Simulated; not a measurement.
# Re5Y, PBE with spin-orbit coupling: a self-consistent calculation at fixed positions

Program: an electronic-structure code (development build), plane waves with its own PAW datasets. The cell is a known structure type with other elements put in, then strained and with its atoms displaced. It was generated, and needn't be a real material.

## Input

Lengths are in Å, energies in eV and positions fractional. Keys for the starting density, mixing and convergence are left out.

```yaml
crystal:
  lattice:
    - [2.671865, 4.422761, -0.066118]
    - [-2.576966, 4.367971, -0.044418]
    - [-0.018091, -0.053203, 4.26834]
  atoms:
    - { symbol: Re, position: [0.511438, 0.515252, 0.49979], spin: 2, spin_axis: [-0.00424, -0.01246, 0.99991] }
    - { symbol: Re, position: [0.48714, 0.022239, 0.482379], spin: 2, spin_axis: [-0.00424, -0.01246, 0.99991] }
    - { symbol: Re, position: [0.99034, 0.52615, 0.532997], spin: 2, spin_axis: [-0.00424, -0.01246, 0.99991] }
    - { symbol: "Y", position: [0.969086, 0.02368, 0.007836] }
    - { symbol: Re, position: [0.306319, 0.39145, 0.002925], spin: 2, spin_axis: [-0.00424, -0.01246, 0.99991] }
    - { symbol: Re, position: [0.65607, 0.671366, 0.012549], spin: 2, spin_axis: [-0.00424, -0.01246, 0.99991] }
kpoints:
  mp_grid: { grid: [4, 4, 4], shift: [0.0, 0.5, 0.5] }
magnetization:
  noncollinear: true
  spin_orbit: true
scf:
  occupations: { method: fermi_dirac }
hamiltonian:
  pseudopotentials: { kind: paw_fr }
  xc: pbe
basis:
  ecutwfc: 420
```

## Result

- Free energy: -58322.4594 eV per cell, -9720.4099 eV per atom (its zero depends on the PAW datasets)
- Energy extrapolated to zero smearing: -58322.3862 eV per cell
- Valence electrons: 86
- k-points at the start of the run: 64
- Spin: spinor wavefunctions, with every site's spin moment under 0.01 μB

Electrons near each atom are the smooth valence density's integral over a sphere (radii in Å: Re 1.40, Y 1.40). The spheres may overlap, only waves up to 11 Å⁻¹ are summed, and the values aren't ionic charges.

| Atom | Electrons |
|---|---|
| Re 1 | 14.37 |
| Re 2 | 14.13 |
| Re 3 | 14.23 |
| Y 4 | 9.12 |
| Re 5 | 14.11 |
| Re 6 | 14.18 |

Long-wave Fourier components of the smooth valence density, as its integral over the cell times exp(-iG·r), in electrons:

| h k l | d, Å | Re | Im |
|---|---|---|---|
| 1 0 0 | 4.548 | -14.0 | 0.87 |
| 0 1 0 | 4.464 | -17.7 | 3.05 |
| 1 1 0 | 4.394 | -12.5 | 0.99 |
| 0 0 1 | 4.267 | -3.38 | -0.40 |
| 1 0 -1 | 3.143 | 6.13 | -3.26 |
| 1 1 -1 | 3.100 | 7.69 | 1.61 |
| 0 1 -1 | 3.094 | 3.02 | 2.81 |
| 1 0 1 | 3.082 | 6.56 | 2.56 |
| 0 1 1 | 3.076 | 3.06 | -2.18 |
| 1 1 1 | 3.024 | 6.36 | 0.16 |
| 1 -1 0 | 2.624 | 10.5 | 2.83 |
| 2 1 0 | 2.581 | 11.3 | 3.65 |
| 1 2 0 | 2.535 | 9.96 | -2.60 |
| 2 0 0 | 2.274 | 13.7 | 0.54 |

This state isn't known to be the ground state.
